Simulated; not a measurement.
# Sn4Ni4Y4, RPBE: a self-consistent calculation at fixed positions

Program: an electronic-structure code (development build), plane waves with its own PAW datasets. The cell is disordered. It was generated, and needn't be a real material.

## Input

Lengths are in Å, energies in eV and positions fractional. Keys for the starting density, mixing and convergence are left out.

```yaml
crystal:
  lattice:
    - [7.444524, 0.634952, -0.114768]
    - [-0.382881, 4.919328, 0.817607]
    - [1.049659, -1.872131, 6.706605]
  atoms:
    - { symbol: Sn, position: [0.067481, 0.652688, 0.8138] }
    - { symbol: Sn, position: [0.665765, 0.864226, 0.640022] }
    - { symbol: Sn, position: [0.848604, 0.072484, 0.916369] }
    - { symbol: Sn, position: [0.417644, 0.643991, 0.865694] }
    - { symbol: Ni, position: [0.740129, 0.55891, 0.929568] }
    - { symbol: Ni, position: [0.534665, 0.038378, 0.087671] }
    - { symbol: Ni, position: [0.279395, 0.777857, 0.210009] }
    - { symbol: Ni, position: [0.364851, 0.716739, 0.526564] }
    - { symbol: "Y", position: [0.896905, 0.800359, 0.258003] }
    - { symbol: "Y", position: [0.183292, 0.213865, 0.508304] }
    - { symbol: "Y", position: [0.188246, 0.252402, 0.050567] }
    - { symbol: "Y", position: [0.650008, 0.328811, 0.423866] }
kpoints:
  mp_grid: { grid: [3, 4, 3], shift: [0.0, 0.5, 0.5] }
magnetization:
  spin_polarized: false
scf:
  occupations: { method: fermi_dirac }
  lower_state_search: "off"
hamiltonian:
  pseudopotentials: { kind: paw }
  xc: rpbe
basis:
  ecutwfc: 420
```

## Result

- Free energy: -62930.1554 eV per cell, -5244.1796 eV per atom (its zero depends on the PAW datasets)
- Energy extrapolated to zero smearing: -62930.0037 eV per cell
- Valence electrons: 172
- k-points at the start of the run: 18
- Spin: not polarised

Electrons near each atom are the smooth valence density's integral over a sphere (radii in Å: Sn 1.40, Ni 1.38, Y 1.40). The spheres may overlap, only waves up to 11 Å⁻¹ are summed, and the values aren't ionic charges.

| Atom | Electrons |
|---|---|
| Sn 1 | 12.52 |
| Sn 2 | 12.63 |
| Sn 3 | 12.64 |
| Sn 4 | 12.66 |
| Ni 5 | 17.66 |
| Ni 6 | 17.57 |
| Ni 7 | 17.64 |
| Ni 8 | 17.68 |
| Y 9 | 8.99 |
| Y 10 | 8.88 |
| Y 11 | 9.04 |
| Y 12 | 8.94 |

Long-wave Fourier components of the smooth valence density, as its integral over the cell times exp(-iG·r), in electrons:

| h k l | d, Å | Re | Im |
|---|---|---|---|
| 1 0 0 | 7.425 | -21.3 | -3.26 |
| 0 0 1 | 6.949 | 24.1 | 5.15 |
| 1 0 1 | 5.385 | -10.4 | 20.9 |
| 0 1 0 | 4.966 | 4.48 | 39.8 |
| 1 0 -1 | 4.810 | 21.7 | 11.1 |
| 0 1 -1 | 4.288 | 9.71 | 14.2 |
| 1 1 0 | 4.163 | 8.30 | -7.00 |
| 1 -1 0 | 4.094 | -19.7 | 16.5 |
| 0 1 1 | 3.831 | -5.11 | -22.0 |
| 1 -1 1 | 3.803 | -19.8 | 3.51 |
| 2 0 0 | 3.712 | -22.8 | 4.48 |
| 1 1 -1 | 3.629 | -14.4 | 6.88 |
| 1 1 1 | 3.515 | -10.4 | -0.38 |
| 0 0 2 | 3.474 | 20.6 | 2.42 |

This state isn't known to be the ground state.
